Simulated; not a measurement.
# Mg5O5, r2SCAN: a self-consistent calculation at fixed positions

Program: an electronic-structure code (development build), plane waves with its own PAW datasets. The cell is a slab in vacuum. It was generated, and needn't be a real material.

## Input

Lengths are in Å, energies in eV and positions fractional. Keys for the starting density, mixing and convergence are left out.

```yaml
crystal:
  lattice:
    - [3.0205, 0.0, 0.0]
    - [0.010635, -4.281011, 0.0]
    - [0.0, 0.0, 21.236515]
  atoms:
    - { symbol: Mg, position: [0.234747, 0.262985, 0.035147] }
    - { symbol: Mg, position: [0.732992, 0.768924, 0.105213] }
    - { symbol: Mg, position: [0.228079, 0.251035, 0.179205] }
    - { symbol: Mg, position: [0.714797, 0.747837, 0.246395] }
    - { symbol: Mg, position: [0.22482, 0.267598, 0.321265] }
    - { symbol: O, position: [0.22462, 0.751722, 0.037102] }
    - { symbol: O, position: [0.754554, 0.258476, 0.104328] }
    - { symbol: O, position: [0.209339, 0.765085, 0.178606] }
    - { symbol: O, position: [0.713538, 0.247339, 0.248173] }
    - { symbol: O, position: [0.208753, 0.751055, 0.320206] }
kpoints:
  mp_grid: { grid: [6, 4, 1], shift: [0.0, 0.5, 0.0] }
magnetization:
  spin_polarized: false
scf:
  occupations: { method: fermi_dirac, width: 0.0191 }
  lower_state_search: "off"
hamiltonian:
  pseudopotentials: { kind: paw }
  xc: r2scan
basis:
  ecutwfc: 500
```

## Result

- Free energy: -12487.0325 eV per cell, -1248.7033 eV per atom (its zero depends on the PAW datasets)
- Energy extrapolated to zero smearing: -12487.0325 eV per cell
- Valence electrons: 80
- k-points at the start of the run: 12
- Spin: not polarised

Electrons near each atom are the smooth valence density's integral over a sphere (radii in Å: Mg 1.40, O 0.95). The spheres may overlap, only waves up to 11 Å⁻¹ are summed, and the values aren't ionic charges.

| Atom | Electrons |
|---|---|
| Mg 1 | 9.21 |
| Mg 2 | 9.59 |
| Mg 3 | 9.54 |
| Mg 4 | 9.58 |
| Mg 5 | 9.12 |
| O 6 | 5.69 |
| O 7 | 5.79 |
| O 8 | 5.81 |
| O 9 | 5.80 |
| O 10 | 5.66 |

Long-wave Fourier components of the smooth valence density, as its integral over the cell times exp(-iG·r), in electrons:

| h k l | d, Å | Re | Im |
|---|---|---|---|
| 0 0 1 | 21.236 | 28.3 | -57.8 |
| 0 0 2 | 10.618 | -17.2 | -22.4 |
| 0 0 3 | 7.079 | 4.93 | -1.27 |
| 0 0 4 | 5.309 | 4.61 | -17.2 |
| 0 1 0 | 4.281 | -0.32 | -1.95 |
| 0 0 5 | 4.247 | -6.52 | -7.21 |
| 0 1 1 | 4.197 | -0.21 | -0.19 |
| 0 1 -1 | 4.197 | 1.24 | -0.36 |
| 0 1 2 | 3.970 | 1.35 | -2.33 |
| 0 1 -2 | 3.970 | -1.55 | 0.44 |
| 0 1 3 | 3.663 | -2.39 | -3.39 |
| 0 1 -3 | 3.663 | -1.46 | -2.71 |
| 0 0 6 | 3.539 | 3.89 | -4.44 |
| 0 1 4 | 3.333 | -1.90 | 0.93 |

This state isn't known to be the ground state.
